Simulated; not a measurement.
# Si4Ta4Ir4, PBE: a self-consistent calculation at fixed positions

Program: an electronic-structure code (development build), plane waves with its own PAW datasets. The cell is a known structure type with other elements put in, then strained and with its atoms displaced. It was generated, and needn't be a real material.

## Input

Lengths are in Å, energies in eV and positions fractional. Keys for the starting density, mixing and convergence are left out.

```yaml
crystal:
  lattice:
    - [6.52942, -0.033356, 0.000132]
    - [-0.019739, 3.845513, 0.02053]
    - [0.000149, 0.039368, 7.354317]
  atoms:
    - { symbol: Si, position: [0.730789, 0.23793, 0.377789] }
    - { symbol: Si, position: [0.768506, 0.746104, 0.866527] }
    - { symbol: Si, position: [0.226914, 0.254234, 0.129101] }
    - { symbol: Si, position: [0.270932, 0.738757, 0.624945] }
    - { symbol: Ta, position: [0.976337, 0.247792, 0.67804] }
    - { symbol: Ta, position: [0.532735, 0.744302, 0.170448] }
    - { symbol: Ta, position: [0.474813, 0.262742, 0.832674] }
    - { symbol: Ta, position: [0.026261, 0.742648, 0.327377] }
    - { symbol: Ir, position: [0.355302, 0.248172, 0.441666] }
    - { symbol: Ir, position: [0.143233, 0.751017, 0.935918] }
    - { symbol: Ir, position: [0.853002, 0.249244, 0.060224] }
    - { symbol: Ir, position: [0.642179, 0.759554, 0.566206] }
kpoints:
  mp_grid: { grid: [3, 5, 3], shift: [0.5, 0.0, 0.5] }
magnetization:
  spin_polarized: false
scf:
  occupations: { method: fermi_dirac }
  lower_state_search: "off"
hamiltonian:
  pseudopotentials: { kind: paw }
  xc: pbe
basis:
  ecutwfc: 420
```

## Result

- Free energy: -90022.9697 eV per cell, -7501.9141 eV per atom (its zero depends on the PAW datasets)
- Energy extrapolated to zero smearing: -90022.9112 eV per cell
- Valence electrons: 136
- k-points at the start of the run: 23
- Spin: not polarised

Electrons near each atom are the smooth valence density's integral over a sphere (radii in Å: Si 1.40, Ta 1.40, Ir 1.40). The spheres may overlap, only waves up to 11 Å⁻¹ are summed, and the values aren't ionic charges.

| Atom | Electrons |
|---|---|
| Si 1 | 4.07 |
| Si 2 | 4.17 |
| Si 3 | 4.05 |
| Si 4 | 4.15 |
| Ta 5 | 11.11 |
| Ta 6 | 11.07 |
| Ta 7 | 11.11 |
| Ta 8 | 11.08 |
| Ir 9 | 16.28 |
| Ir 10 | 16.27 |
| Ir 11 | 16.27 |
| Ir 12 | 16.32 |

Long-wave Fourier components of the smooth valence density, as the integral over the cell of the density times exp(-iG·r), in electrons:

| h k l | d, Å | Re | Im |
|---|---|---|---|
| 0 0 1 | 7.354 | 0.61 | 1.23 |
| 1 0 0 | 6.529 | -0.13 | 0.42 |
| 1 0 1 | 4.883 | 14.3 | 0.81 |
| 1 0 -1 | 4.882 | 13.7 | 0.91 |
| 0 1 0 | 3.845 | -0.34 | 0.00 |
| 0 0 2 | 3.677 | 15.4 | 0.06 |
| 0 1 1 | 3.423 | 4.10 | -0.04 |
| 0 1 -1 | 3.393 | -6.06 | -0.42 |
| 1 -1 0 | 3.328 | 0.40 | 0.69 |
| 1 1 0 | 3.299 | -0.03 | 0.78 |
| 2 0 0 | 3.265 | 11.4 | -1.13 |
| 1 0 2 | 3.204 | 21.2 | 0.47 |
| 1 0 -2 | 3.204 | -23.4 | -1.47 |
| 1 -1 -1 | 3.043 | -22.6 | -1.03 |

This state isn't known to be the ground state.
